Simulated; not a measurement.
# La2Nb2O8, PBE: a self-consistent calculation at fixed positions

Program: an electronic-structure code (development build), plane waves with its own PAW datasets. The cell is a known structure type with other elements put in, then strained and with its atoms displaced. It was generated, and needn't be a real material.

## Input

Lengths are in Å, energies in eV and positions fractional. Keys for the starting density, mixing and convergence are left out.

```yaml
crystal:
  lattice:
    - [0.044624, 5.465077, -0.067061]
    - [5.473438, 0.044624, 0.055784]
    - [2.698883, 2.827158, -5.763968]
  atoms:
    - { symbol: La, position: [0.880265, 0.642166, 0.742571] }
    - { symbol: La, position: [0.120208, 0.364805, 0.252062] }
    - { symbol: Nb, position: [0.372452, 0.117638, 0.745411] }
    - { symbol: Nb, position: [0.628245, 0.869621, 0.250208] }
    - { symbol: O, position: [0.713887, 0.36943, 0.574881] }
    - { symbol: O, position: [0.874955, 0.713068, 0.080546] }
    - { symbol: O, position: [0.209899, 0.026098, 0.592581] }
    - { symbol: O, position: [0.53473, 0.222095, 0.073685] }
    - { symbol: O, position: [0.294074, 0.618975, 0.409955] }
    - { symbol: O, position: [0.114088, 0.292425, 0.922765] }
    - { symbol: O, position: [0.78128, 0.934483, 0.420103] }
    - { symbol: O, position: [0.452391, 0.805916, 0.918687] }
kpoints:
  mp_grid: { grid: [4, 4, 3], shift: [0.0, 0.0, 0.5] }
magnetization:
  spin_polarized: false
scf:
  occupations: { method: fermi_dirac }
  lower_state_search: "off"
hamiltonian:
  pseudopotentials: { kind: paw }
  xc: pbe
basis:
  ecutwfc: 420
```

## Result

- Free energy: -26161.7320 eV per cell, -2180.1443 eV per atom (its zero depends on the PAW datasets)
- Energy extrapolated to zero smearing: -26161.7320 eV per cell
- Valence electrons: 96
- k-points at the start of the run: 26
- Spin: not polarised

Electrons near each atom are the smooth valence density's integral over a sphere (radii in Å: La 1.40, Nb 1.40, O 0.95). The spheres may overlap, only waves up to 11 Å⁻¹ are summed, and the values aren't ionic charges.

| Atom | Electrons |
|---|---|
| La 1 | 8.20 |
| La 2 | 8.21 |
| Nb 3 | 12.18 |
| Nb 4 | 12.15 |
| O 5 | 5.71 |
| O 6 | 5.77 |
| O 7 | 5.78 |
| O 8 | 5.67 |
| O 9 | 5.72 |
| O 10 | 5.69 |
| O 11 | 5.76 |
| O 12 | 5.75 |

Long-wave Fourier components of the smooth valence density, as its integral over the cell times exp(-iG·r), in electrons:

| h k l | d, Å | Re | Im |
|---|---|---|---|
| 0 0 1 | 5.756 | -0.30 | 0.04 |
| 1 0 1 | 4.984 | 7.06 | -0.37 |
| 0 1 0 | 4.983 | 7.28 | 1.49 |
| 0 1 1 | 4.902 | 6.12 | 1.06 |
| 1 0 0 | 4.888 | -5.88 | -0.01 |
| 1 1 1 | 3.899 | 0.17 | 0.26 |
| 1 -1 0 | 3.834 | 0.45 | -0.58 |
| 1 -1 1 | 3.240 | 24.0 | -1.47 |
| 1 1 2 | 3.232 | 22.4 | 0.39 |
| 1 1 0 | 3.224 | -23.7 | -0.47 |
| 1 0 2 | 3.178 | 8.91 | 0.76 |
| 0 1 -1 | 3.173 | -9.54 | -2.77 |
| 1 -1 -1 | 3.145 | -23.1 | 1.65 |
| 0 1 2 | 3.111 | -11.1 | -1.75 |

This state isn't known to be the ground state.
